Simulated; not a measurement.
# Mn2Si2Mo, PBE: a self-consistent calculation at fixed positions

Program: an electronic-structure code (development build), plane waves with its own PAW datasets. The cell is a known structure type with other elements put in, then strained and with its atoms displaced. It was generated, and needn't be a real material.

## Input

Lengths are in Å, energies in eV and positions fractional. Keys for the starting density, mixing and convergence are left out.

```yaml
crystal:
  lattice:
    - [-0.043148, 3.715228, 0.007738]
    - [3.689983, -0.043148, 0.046]
    - [1.767095, 1.826565, -4.546369]
  atoms:
    - { symbol: Mn, position: [0.753148, 0.239613, 0.478793] }
    - { symbol: Mn, position: [0.285618, 0.715278, 0.468936] }
    - { symbol: Si, position: [0.343213, 0.369435, 0.250413] }
    - { symbol: Si, position: [0.678434, 0.70191, 0.738115] }
    - { symbol: Mo, position: [0.946615, 0.032664, 0.959909] }
kpoints:
  mp_grid: { grid: [5, 5, 4], shift: [0.0, 0.0, 0.0] }
magnetization:
  spin_polarized: false
scf:
  occupations: { method: cold, width: 0.0104 }
  lower_state_search: "off"
hamiltonian:
  pseudopotentials: { kind: paw }
  xc: pbe
basis:
  ecutwfc: 420
```

## Result

- Free energy: -14022.9364 eV per cell, -2804.5873 eV per atom (its zero depends on the PAW datasets)
- Energy extrapolated to zero smearing: -14022.9365 eV per cell
- Valence electrons: 52
- k-points at the start of the run: 51
- Spin: not polarised

Electrons near each atom are the smooth valence density's integral over a sphere (radii in Å: Mn 1.40, Si 1.40, Mo 1.40). The spheres may overlap, only waves up to 11 Å⁻¹ are summed, and the values aren't ionic charges.

| Atom | Electrons |
|---|---|
| Mn 1 | 15.73 |
| Mn 2 | 15.63 |
| Si 3 | 4.90 |
| Si 4 | 4.71 |
| Mo 5 | 12.56 |

Long-wave Fourier components of the smooth valence density, as its integral over the cell times exp(-iG·r), in electrons:

| h k l | d, Å | Re | Im |
|---|---|---|---|
| 0 0 1 | 4.572 | -15.1 | -1.52 |
| 0 1 0 | 3.450 | 5.38 | -1.69 |
| 1 0 0 | 3.447 | 4.48 | 3.34 |
| 1 0 1 | 3.436 | 6.20 | 5.08 |
| 0 1 1 | 3.392 | 8.44 | 1.67 |
| 1 -1 0 | 2.648 | -11.1 | 8.74 |
| 1 1 1 | 2.587 | -11.5 | -1.41 |
| 0 1 -1 | 2.379 | 6.77 | -2.84 |
| 1 0 -1 | 2.362 | 8.74 | -0.25 |
| 1 0 2 | 2.351 | 3.61 | 4.10 |
| 0 1 2 | 2.321 | 3.65 | 0.39 |
| 1 -1 1 | 2.306 | 20.6 | 2.16 |
| 0 0 2 | 2.286 | 20.1 | 8.12 |
| 1 -1 -1 | 2.277 | 20.1 | -5.39 |

This state isn't known to be the ground state.
